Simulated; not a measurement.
# Sr2RuO4, a composed functional: a self-consistent calculation at fixed positions

Program: an electronic-structure code (development build), plane waves with its own PAW datasets. The cell is strained, with displaced atoms. It was generated, and needn't be a real material.

## Input

Lengths are in Å, energies in eV and positions fractional. Keys for the starting density, mixing and convergence are left out.

```yaml
crystal:
  lattice:
    - [-0.083119, 3.993144, -0.026584]
    - [3.818469, -0.083119, 0.084091]
    - [1.729298, 1.998758, -6.528746]
  atoms:
    - { symbol: Sr, position: [0.354851, 0.343998, 0.295951] }
    - { symbol: Sr, position: [0.65705, 0.637026, 0.699535] }
    - { symbol: Ru, position: [0.007049, 0.989753, 0.004125] }
    - { symbol: O, position: [0.489911, 0.99106, 0.0107] }
    - { symbol: O, position: [0.021005, 0.505949, 0.990617] }
    - { symbol: O, position: [0.15685, 0.166433, 0.673672] }
    - { symbol: O, position: [0.839552, 0.834236, 0.322847] }
kpoints:
  mp_grid: { grid: [3, 3, 2], shift: [0, 0, 0] }
magnetization:
  spin_polarized: false
scf:
  occupations: { method: methfessel_paxton, width: 0.2034 }
hamiltonian:
  pseudopotentials: { kind: paw }
  xc:
    exchange: hjs_pbesol
    correlation: pbesol
    exx: { coeff: 0.256, omega: 0.289 }
basis:
  ecutwfc: 420
```

## Result

The hybrid ran on the mesh above. Its free energy and density were then corrected to a 5×5×3 mesh, by adding the change that a PBEsol run showed between the two meshes.

- Free energy: -15109.7681 eV per cell, -2158.5383 eV per atom (its zero depends on the PAW datasets)
- Valence electrons: 60
- k-points at the start of the run: 10
- Spin: not polarised

Electrons near each atom are the smooth valence density's integral over a sphere (radii in Å: Sr 1.40, Ru 1.40, O 0.95). The spheres may overlap, only waves up to 11 Å⁻¹ are summed, and the values aren't ionic charges.

| Atom | Electrons |
|---|---|
| Sr 1 | 8.05 |
| Sr 2 | 8.03 |
| Ru 3 | 15.70 |
| O 4 | 5.74 |
| O 5 | 5.76 |
| O 6 | 5.62 |
| O 7 | 5.63 |

Long-wave Fourier components of the smooth valence density, as its integral over the cell times exp(-iG·r), in electrons:

| h k l | d, Å | Re | Im |
|---|---|---|---|
| 0 0 1 | 6.553 | 15.4 | -0.53 |
| 1 0 1 | 3.830 | 9.21 | -0.82 |
| 1 0 0 | 3.804 | 9.83 | -1.19 |
| 0 1 0 | 3.704 | 9.32 | 0.75 |
| 0 1 1 | 3.620 | 9.95 | -0.18 |
| 0 0 2 | 3.276 | 5.29 | -0.99 |
| 1 0 2 | 2.964 | 8.79 | -1.02 |
| 0 1 -1 | 2.936 | 8.76 | 2.32 |
| 1 0 -1 | 2.929 | 8.72 | -2.03 |
| 1 -1 0 | 2.817 | 17.6 | -1.32 |
| 0 1 2 | 2.814 | 8.37 | -0.02 |
| 1 1 1 | 2.701 | 16.7 | 0.66 |
| 1 -1 1 | 2.626 | -6.11 | -0.65 |
| 1 -1 -1 | 2.551 | -5.61 | -0.10 |

This state isn't known to be the ground state.
